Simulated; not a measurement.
# In2F6, r2SCAN: a self-consistent calculation at fixed positions

Program: an electronic-structure code (development build), plane waves with its own PAW datasets. The cell is a known structure type with other elements put in, then strained and with its atoms displaced. It was generated, and needn't be a real material.

## Input

Lengths are in Å, energies in eV and positions fractional. Keys for the starting density, mixing and convergence are left out.

```yaml
crystal:
  lattice:
    - [5.61578, -0.096114, 0.006835]
    - [-2.891127, 4.631341, -0.024629]
    - [-2.829731, 1.554658, 4.568585]
  atoms:
    - { symbol: In, position: [0.010858, 0.991845, 0.994794] }
    - { symbol: In, position: [0.468597, 0.500122, 0.49503] }
    - { symbol: F, position: [0.115294, 0.6331, 0.235769] }
    - { symbol: F, position: [0.355073, 0.25897, 0.263076] }
    - { symbol: F, position: [0.723496, 0.850413, 0.234586] }
    - { symbol: F, position: [0.864267, 0.347828, 0.762445] }
    - { symbol: F, position: [0.677592, 0.733229, 0.762551] }
    - { symbol: F, position: [0.247827, 0.1911, 0.757862] }
kpoints:
  mp_grid: { grid: [4, 4, 4], shift: [0.5, 0.0, 0.5] }
magnetization:
  spin_polarized: false
scf:
  occupations: { method: fermi_dirac }
  lower_state_search: "off"
hamiltonian:
  pseudopotentials: { kind: paw }
  xc: r2scan
basis:
  ecutwfc: 500
```

## Result

- Free energy: -16085.6578 eV per cell, -2010.7072 eV per atom (its zero depends on the PAW datasets)
- Energy extrapolated to zero smearing: -16085.6578 eV per cell
- Valence electrons: 68
- k-points at the start of the run: 32
- Spin: not polarised

Electrons near each atom are the smooth valence density's integral over a sphere (radii in Å: In 1.40, F 0.96). The spheres may overlap, only waves up to 11 Å⁻¹ are summed, and the values aren't ionic charges.

| Atom | Electrons |
|---|---|
| In 1 | 12.13 |
| In 2 | 12.05 |
| F 3 | 6.82 |
| F 4 | 6.81 |
| F 5 | 6.76 |
| F 6 | 6.74 |
| F 7 | 6.87 |
| F 8 | 6.90 |

Long-wave Fourier components of the smooth valence density, as its integral over the cell times exp(-iG·r), in electrons:

| h k l | d, Å | Re | Im |
|---|---|---|---|
| 0 0 1 | 4.579 | 2.01 | 0.03 |
| 1 -1 -1 | 4.575 | 0.11 | -4.43 |
| 1 0 0 | 4.454 | 1.49 | -1.23 |
| 0 1 0 | 4.358 | -2.95 | -0.83 |
| 1 -1 0 | 3.982 | 26.4 | 1.55 |
| 1 0 -1 | 3.891 | 25.1 | 0.04 |
| 0 1 1 | 3.795 | 25.2 | 1.04 |
| 2 -1 -1 | 2.807 | 3.07 | -2.82 |
| 1 -1 -2 | 2.796 | 5.57 | -2.41 |
| 1 0 1 | 2.772 | 8.59 | 3.69 |
| 0 1 -1 | 2.760 | 6.93 | 1.88 |
| 1 -2 -1 | 2.723 | 0.97 | 2.76 |
| 1 1 0 | 2.644 | -3.01 | 2.36 |
| 1 -1 1 | 2.399 | -0.41 | 0.38 |

This state isn't known to be the ground state.
